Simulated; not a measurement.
# La4O12Fe4, PBE +U: a self-consistent calculation at fixed positions

Program: an electronic-structure code (development build), plane waves with its own PAW datasets. The cell is a known structure type with other elements put in, at an estimated volume. It was generated, and needn't be a real material.

## Input

Lengths are in Å, energies in eV and positions fractional. Keys for the starting density, mixing and convergence are left out.

```yaml
crystal:
  lattice:
    - [5.51952468, 3.18669487, 8.89017699]
    - [-2.75976234, 1.59334743, 4.44508849]
    - [0.0, -3.18669487, 4.44508849]
  atoms:
    - { symbol: La, position: [0.125, 0.25, 0.25] }
    - { symbol: La, position: [0.625, 0.25, 0.25] }
    - { symbol: La, position: [0.375, 0.75, 0.75] }
    - { symbol: La, position: [0.875, 0.75, 0.75] }
    - { symbol: O, position: [0.3526, 0.7948, 0.25] }
    - { symbol: O, position: [0.8526, 0.7948, 0.25] }
    - { symbol: O, position: [0.125, 0.7052, 0.7948] }
    - { symbol: O, position: [0.625, 0.7052, 0.7948] }
    - { symbol: O, position: [0.3974, 0.25, 0.7052] }
    - { symbol: O, position: [0.8974, 0.25, 0.7052] }
    - { symbol: O, position: [0.1474, 0.2052, 0.75] }
    - { symbol: O, position: [0.6474, 0.2052, 0.75] }
    - { symbol: O, position: [0.375, 0.2948, 0.2052] }
    - { symbol: O, position: [0.875, 0.2948, 0.2052] }
    - { symbol: O, position: [0.1026, 0.75, 0.2948] }
    - { symbol: O, position: [0.6026, 0.75, 0.2948] }
    - { symbol: Fe, position: [0.0, 0.0, 0.0], spin: 4.0 }
    - { symbol: Fe, position: [0.5, 0.0, 0.0], spin: 4.0 }
    - { symbol: Fe, position: [0.25, 0.5, 0.5], spin: -4.0 }
    - { symbol: Fe, position: [0.75, 0.5, 0.5], spin: -4.0 }
kpoints:
  mp_grid: { grid: [2, 4, 4], shift: [0.5, 0.0, 0.0] }
magnetization:
  spin_polarized: true
scf:
  occupations: { method: cold, width: 0.0105 }
hamiltonian:
  pseudopotentials: { kind: paw }
  xc: pbe
  hubbard:
    projectors: all-electron-ortho-atomic
    sites: [{ species: Fe, l: d, u: 6.15, j: 0.58 }]
basis:
  ecutwfc: 420
```

## Result

- Free energy: -49739.9356 eV per cell, -2486.9968 eV per atom (its zero depends on the PAW datasets)
- Energy extrapolated to zero smearing: -49739.9356 eV per cell
- Valence electrons: 180
- k-points at the start of the run: 16
- Spin: collinear
- Total spin moment of the cell: about 0.0 μB

Electrons near each atom are the smooth valence density's integral over a sphere (radii in Å: La 1.40, O 0.95, Fe 1.40). The spheres may overlap, only waves up to 11 Å⁻¹ are summed, and the values aren't ionic charges. The spin moments are the program's own, from other spheres that don't overlap.

| Atom | Electrons | Spin moment, μB |
|---|---|---|
| La 1 | 8.16 | 0.00 |
| La 2 | 8.16 | 0.00 |
| La 3 | 8.16 | 0.00 |
| La 4 | 8.16 | 0.00 |
| O 5 | 5.75 | 0.00 |
| O 6 | 5.75 | 0.00 |
| O 7 | 5.75 | 0.00 |
| O 8 | 5.75 | 0.00 |
| O 9 | 5.75 | 0.00 |
| O 10 | 5.75 | 0.00 |
| O 11 | 5.75 | 0.00 |
| O 12 | 5.75 | 0.00 |
| O 13 | 5.75 | 0.00 |
| O 14 | 5.75 | 0.00 |
| O 15 | 5.75 | 0.00 |
| O 16 | 5.75 | 0.00 |
| Fe 17 | 16.33 | 3.83 |
| Fe 18 | 16.33 | 3.83 |
| Fe 19 | 16.33 | -3.83 |
| Fe 20 | 16.33 | -3.83 |

Long-wave Fourier components of the smooth valence density, as its integral over the cell times exp(-iG·r), in electrons:

| h k l | d, Å | Re | Im |
|---|---|---|---|
| 2 0 1 | 3.885 | 46.3 | 0.00 |
| 0 1 1 | 3.885 | 46.3 | 0.00 |
| 2 1 0 | 3.885 | 46.3 | 0.00 |
| 2 -1 0 | 2.760 | 37.9 | 0.00 |
| 2 0 -1 | 2.760 | 37.9 | 0.00 |
| 0 1 -1 | 2.760 | 37.9 | 0.00 |
| 4 1 1 | 2.734 | 40.2 | 0.00 |
| 2 2 1 | 2.734 | 40.2 | 0.00 |
| 2 1 2 | 2.734 | 40.2 | 0.00 |
| 4 0 1 | 2.345 | -16.2 | 0.00 |
| 0 2 1 | 2.345 | 16.2 | 0.00 |
| 4 1 0 | 2.345 | 16.2 | 0.00 |
| 0 1 2 | 2.345 | -16.2 | 0.00 |
| 2 0 2 | 2.345 | 16.2 | 0.00 |

This state isn't known to be the ground state.
